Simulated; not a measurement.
# PbCdLi2, PBE: a self-consistent calculation at fixed positions

Program: an electronic-structure code (development build), plane waves with its own PAW datasets. The cell matches entry 1524769 of the Crystallography Open Database, at 0.920 times its volume per atom.

## Input

Lengths are in Å, energies in eV and positions fractional. Keys for the starting density, mixing and convergence are left out.

```yaml
crystal:
  lattice:
    - [0.0, 3.3254, 3.3254]
    - [3.3254, 0.0, 3.3254]
    - [3.3254, 3.3254, 0.0]
  atoms:
    - { symbol: Pb, position: [0.5, 0.5, 0.5] }
    - { symbol: Cd, position: [0.0, 0.0, 0.0] }
    - { symbol: Li, position: [0.25, 0.25, 0.25] }
    - { symbol: Li, position: [0.75, 0.75, 0.75] }
kpoints:
  mp_grid: { grid: [5, 5, 5], shift: [0.0, 0.0, 0.0] }
magnetization:
  spin_polarized: false
scf:
  occupations: { method: fermi_dirac }
  lower_state_search: "off"
hamiltonian:
  pseudopotentials: { kind: paw }
  xc: pbe
basis:
  ecutwfc: 420
```

## Result

- Free energy: -20571.2430 eV per cell, -5142.8108 eV per atom (its zero depends on the PAW datasets)
- Energy extrapolated to zero smearing: -20571.2110 eV per cell
- Valence electrons: 40
- k-points at the start of the run: 10
- Spin: not polarised

Electrons near each atom are the smooth valence density's integral over a sphere (radii in Å: Pb 1.40, Cd 1.40, Li 1.40). The spheres may overlap, only waves up to 11 Å⁻¹ are summed, and the values aren't ionic charges.

| Atom | Electrons |
|---|---|
| Pb 1 | 12.11 |
| Cd 2 | 18.75 |
| Li 3 | 2.79 |
| Li 4 | 2.79 |

Long-wave Fourier components of the smooth valence density, as the integral over the cell of the density times exp(-iG·r), in electrons:

| h k l | d, Å | Re | Im |
|---|---|---|---|
| 0 0 1 | 3.840 | 6.14 | 0.00 |
| 0 1 0 | 3.840 | 6.14 | 0.00 |
| 1 0 0 | 3.840 | 6.14 | 0.00 |
| 1 1 1 | 3.840 | 6.14 | 0.00 |
| 0 1 1 | 3.325 | 18.7 | 0.00 |
| 1 0 1 | 3.325 | 18.7 | 0.00 |
| 1 1 0 | 3.325 | 18.7 | 0.00 |
| 0 1 -1 | 2.351 | 19.7 | 0.00 |
| 1 0 -1 | 2.351 | 19.7 | 0.00 |
| 1 1 2 | 2.351 | 19.7 | 0.00 |
| 1 2 1 | 2.351 | 19.7 | 0.00 |
| 1 -1 0 | 2.351 | 19.7 | 0.00 |
| 2 1 1 | 2.351 | 19.7 | 0.00 |
| 0 1 2 | 2.005 | 5.00 | 0.00 |

This state isn't known to be the ground state.
